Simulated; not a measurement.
# Te4Lu2I4, a composed functional: a self-consistent calculation at fixed positions

Program: an electronic-structure code (development build), plane waves with its own PAW datasets. The cell is a known structure type with other elements put in, at an estimated volume. It was generated, and needn't be a real material.

## Input

Lengths are in Å, energies in eV and positions fractional. Keys for the starting density, mixing and convergence are left out.

```yaml
crystal:
  lattice:
    - [7.648289, 0.0, 0.0]
    - [3.824145, -7.173899, 0.0]
    - [2.805377, 0.0, -7.206576]
  atoms:
    - { symbol: Te, position: [0.1343, 0.0, 0.6549] }
    - { symbol: Te, position: [0.8657, 0.0, 0.3451] }
    - { symbol: Lu, position: [0.1415, 0.717, 0.0] }
    - { symbol: Lu, position: [0.8585, 0.283, 0.0] }
    - { symbol: Te, position: [0.6537, 0.0, 0.125] }
    - { symbol: Te, position: [0.3463, 0.0, 0.875] }
    - { symbol: I, position: [0.4366, 0.5846, 0.2549] }
    - { symbol: I, position: [0.9788, 0.5846, 0.7451] }
    - { symbol: I, position: [0.5634, 0.4154, 0.7451] }
    - { symbol: I, position: [0.0212, 0.4154, 0.2549] }
kpoints:
  mp_grid: { grid: [3, 3, 3], shift: [0.0, 0.5, 0.0] }
magnetization:
  spin_polarized: false
scf:
  occupations: { method: fermi_dirac }
  lower_state_search: "off"
hamiltonian:
  pseudopotentials: { kind: paw }
  xc: { exchange: r2scan, correlation: pbe }
basis:
  ecutwfc: 500
```

## Result

- Free energy: -87579.9405 eV per cell, -8757.9940 eV per atom (its zero depends on the PAW datasets)
- Energy extrapolated to zero smearing: -87579.8099 eV per cell
- Valence electrons: 182
- k-points at the start of the run: 10
- Spin: not polarised

Electrons near each atom are the smooth valence density's integral over a sphere (radii in Å: Te 1.40, Lu 1.40, I 1.40). The spheres may overlap, only waves up to 11 Å⁻¹ are summed, and the values aren't ionic charges.

| Atom | Electrons |
|---|---|
| Te 1 | 14.02 |
| Te 2 | 14.02 |
| Lu 3 | 22.61 |
| Lu 4 | 22.61 |
| Te 5 | 14.03 |
| Te 6 | 14.03 |
| I 7 | 15.10 |
| I 8 | 15.10 |
| I 9 | 15.10 |
| I 10 | 15.10 |

Long-wave Fourier components of the smooth valence density, as its integral over the cell times exp(-iG·r), in electrons:

| h k l | d, Å | Re | Im |
|---|---|---|---|
| 0 0 1 | 7.207 | 48.0 | 0.00 |
| 0 1 0 | 7.174 | -5.28 | 0.00 |
| 1 0 0 | 6.383 | 32.9 | 0.00 |
| 1 1 0 | 6.383 | 32.9 | 0.00 |
| 1 0 1 | 5.805 | 24.0 | 0.00 |
| 1 1 1 | 5.805 | 24.0 | 0.00 |
| 0 1 1 | 5.084 | -3.42 | 0.00 |
| 0 1 -1 | 5.084 | -3.42 | 0.00 |
| 1 0 -1 | 4.155 | -8.08 | 0.00 |
| 1 1 -1 | 4.155 | -8.08 | 0.00 |
| 1 2 0 | 3.971 | -36.9 | 0.00 |
| 1 -1 0 | 3.971 | -36.9 | 0.00 |
| 1 -1 1 | 3.820 | 9.92 | 0.00 |
| 1 2 1 | 3.820 | 9.92 | 0.00 |

This state isn't known to be the ground state.
